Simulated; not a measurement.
# Bi2Hg3Cl8S, a composed functional: a self-consistent calculation at fixed positions

Program: an electronic-structure code (development build), plane waves with its own PAW datasets. The cell is a crystal's, with a point defect. It was generated, and needn't be a real material.

## Input

Lengths are in Å, energies in eV and positions fractional. Keys for the starting density, mixing and convergence are left out.

```yaml
crystal:
  lattice:
    - [0.038892, 7.215199, -0.005541]
    - [6.500228, -3.573524, 0.066349]
    - [4.103556, 0.028085, -8.04881]
  atoms:
    - { symbol: Bi, position: [0.076944, 0.223848, 0.574254] }
    - { symbol: Bi, position: [0.84919, 0.734616, 0.432554] }
    - { symbol: Hg, position: [0.542159, 0.523174, 0.986273] }
    - { symbol: Hg, position: [0.995886, 0.493792, 0.000233] }
    - { symbol: Hg, position: [0.498427, 0.033316, 0.99805] }
    - { symbol: Cl, position: [0.752088, 0.998702, 0.498793] }
    - { symbol: Cl, position: [0.252873, 0.981912, 0.524797] }
    - { symbol: Cl, position: [0.445942, 0.36136, 0.713607] }
    - { symbol: Cl, position: [0.117639, 0.65062, 0.263371] }
    - { symbol: Cl, position: [0.574328, 0.639921, 0.265418] }
    - { symbol: Cl, position: [0.937778, 0.398714, 0.712604] }
    - { symbol: Cl, position: [0.967238, 0.913721, 0.855191] }
    - { symbol: Cl, position: [0.035789, 0.07699, 0.165833] }
    - { symbol: S, position: [0.381409, 0.792596, 0.858158] }
kpoints:
  mp_grid: { grid: [3, 3, 3], shift: [0.5, 0.5, 0.5] }
magnetization:
  spin_polarized: false
scf:
  occupations: { method: fermi_dirac }
  lower_state_search: "off"
hamiltonian:
  pseudopotentials: { kind: paw }
  xc: { exchange: rpw86, correlation: lyp }
basis:
  ecutwfc: 420
```

## Result

- Free energy: -76268.1354 eV per cell, -5447.7240 eV per atom (its zero depends on the PAW datasets)
- Energy extrapolated to zero smearing: -76268.1329 eV per cell
- Valence electrons: 152
- k-points at the start of the run: 14
- Spin: not polarised

Electrons near each atom are the smooth valence density's integral over a sphere (radii in Å: Bi 1.40, Hg 1.40, Cl 1.28, S 1.32). The spheres may overlap, only waves up to 11 Å⁻¹ are summed, and the values aren't ionic charges.

| Atom | Electrons |
|---|---|
| Bi 1 | 12.68 |
| Bi 2 | 12.64 |
| Hg 3 | 18.38 |
| Hg 4 | 18.42 |
| Hg 5 | 18.43 |
| Cl 6 | 6.29 |
| Cl 7 | 6.18 |
| Cl 8 | 6.20 |
| Cl 9 | 6.18 |
| Cl 10 | 6.23 |
| Cl 11 | 6.23 |
| Cl 12 | 6.27 |
| Cl 13 | 6.25 |
| S 14 | 5.21 |

Long-wave Fourier components of the smooth valence density, as its integral over the cell times exp(-iG·r), in electrons:

| h k l | d, Å | Re | Im |
|---|---|---|---|
| 0 0 1 | 8.088 | 25.1 | 6.62 |
| 0 1 1 | 6.230 | -1.93 | 1.94 |
| 1 0 0 | 6.162 | 8.03 | 4.50 |
| 1 -1 0 | 6.114 | 4.96 | -2.34 |
| 0 1 0 | 5.837 | -9.18 | 5.22 |
| 1 0 1 | 5.579 | -21.9 | -3.08 |
| 1 -1 -1 | 5.533 | -24.0 | -2.39 |
| 1 0 -1 | 4.423 | -30.4 | 1.33 |
| 1 -1 1 | 4.410 | -26.9 | -7.71 |
| 0 1 2 | 4.354 | -25.3 | -4.61 |
| 0 0 2 | 4.044 | 44.5 | 2.52 |
| 0 1 -1 | 3.968 | -32.9 | 0.95 |
| 1 0 2 | 3.821 | -17.9 | 0.50 |
| 1 -1 -2 | 3.803 | -18.4 | -5.36 |

This state isn't known to be the ground state.
